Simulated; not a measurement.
# Sr2Cd4Sb4, PBE: a self-consistent calculation at fixed positions

Program: an electronic-structure code (development build), plane waves with its own PAW datasets. The cell is strained, with displaced atoms. It was generated, and needn't be a real material.

## Input

Lengths are in Å, energies in eV and positions fractional. Keys for the starting density, mixing and convergence are left out.

```yaml
crystal:
  lattice:
    - [7.096772, 4.113607, 0.032618]
    - [-2.338743, 4.067105, -0.015041]
    - [0.039582, -0.005997, 7.811345]
  atoms:
    - { symbol: Sr, position: [0.031731, 0.001518, 0.004623] }
    - { symbol: Sr, position: [0.492821, 0.501198, 0.988782] }
    - { symbol: Cd, position: [0.152381, 0.484079, 0.637393] }
    - { symbol: Cd, position: [0.667595, 0.009226, 0.631003] }
    - { symbol: Cd, position: [0.33495, 0.986077, 0.380252] }
    - { symbol: Cd, position: [0.833565, 0.492748, 0.372519] }
    - { symbol: Sb, position: [0.171732, 0.489234, 0.248924] }
    - { symbol: Sb, position: [0.665426, 0.999775, 0.246224] }
    - { symbol: Sb, position: [0.341767, 0.013498, 0.75498] }
    - { symbol: Sb, position: [0.818747, 0.481279, 0.721126] }
kpoints:
  mp_grid: { grid: [3, 4, 3], shift: [0.5, 0.0, 0.5] }
magnetization:
  spin_polarized: false
scf:
  occupations: { method: methfessel_paxton, width: 0.1908 }
  lower_state_search: "off"
hamiltonian:
  pseudopotentials: { kind: paw }
  xc: pbe
basis:
  ecutwfc: 420
```

## Result

- Free energy: -66048.7079 eV per cell, -6604.8708 eV per atom (its zero depends on the PAW datasets)
- Energy extrapolated to zero smearing: -66048.7088 eV per cell
- Valence electrons: 160
- k-points at the start of the run: 19
- Spin: not polarised

Electrons near each atom are the smooth valence density's integral over a sphere (radii in Å: Sr 1.40, Cd 1.40, Sb 1.40). The spheres may overlap, only waves up to 11 Å⁻¹ are summed, and the values aren't ionic charges.

| Atom | Electrons |
|---|---|
| Sr 1 | 8.02 |
| Sr 2 | 8.04 |
| Cd 3 | 18.70 |
| Cd 4 | 18.80 |
| Cd 5 | 18.71 |
| Cd 6 | 18.76 |
| Sb 7 | 13.23 |
| Sb 8 | 13.20 |
| Sb 9 | 13.26 |
| Sb 10 | 13.29 |

Long-wave Fourier components of the smooth valence density, as its integral over the cell times exp(-iG·r), in electrons:

| h k l | d, Å | Re | Im |
|---|---|---|---|
| 1 0 0 | 8.203 | -1.05 | -0.36 |
| 0 0 1 | 7.811 | -35.9 | 1.77 |
| 1 0 1 | 5.679 | -2.35 | -5.59 |
| 1 0 -1 | 5.634 | -1.07 | -3.77 |
| 0 1 0 | 4.691 | 0.06 | -5.13 |
| 2 0 0 | 4.101 | -40.4 | -3.14 |
| 1 1 0 | 4.079 | -41.1 | -3.57 |
| 1 -1 0 | 4.066 | -43.0 | 0.47 |
| 0 1 -1 | 4.033 | -2.27 | 1.54 |
| 0 1 1 | 4.011 | 5.24 | 1.09 |
| 0 0 2 | 3.905 | -33.5 | -3.10 |
| 2 0 1 | 3.643 | 34.4 | -2.77 |
| 1 -1 1 | 3.621 | 33.3 | 1.18 |
| 2 0 -1 | 3.619 | 26.7 | -4.80 |

This state isn't known to be the ground state.
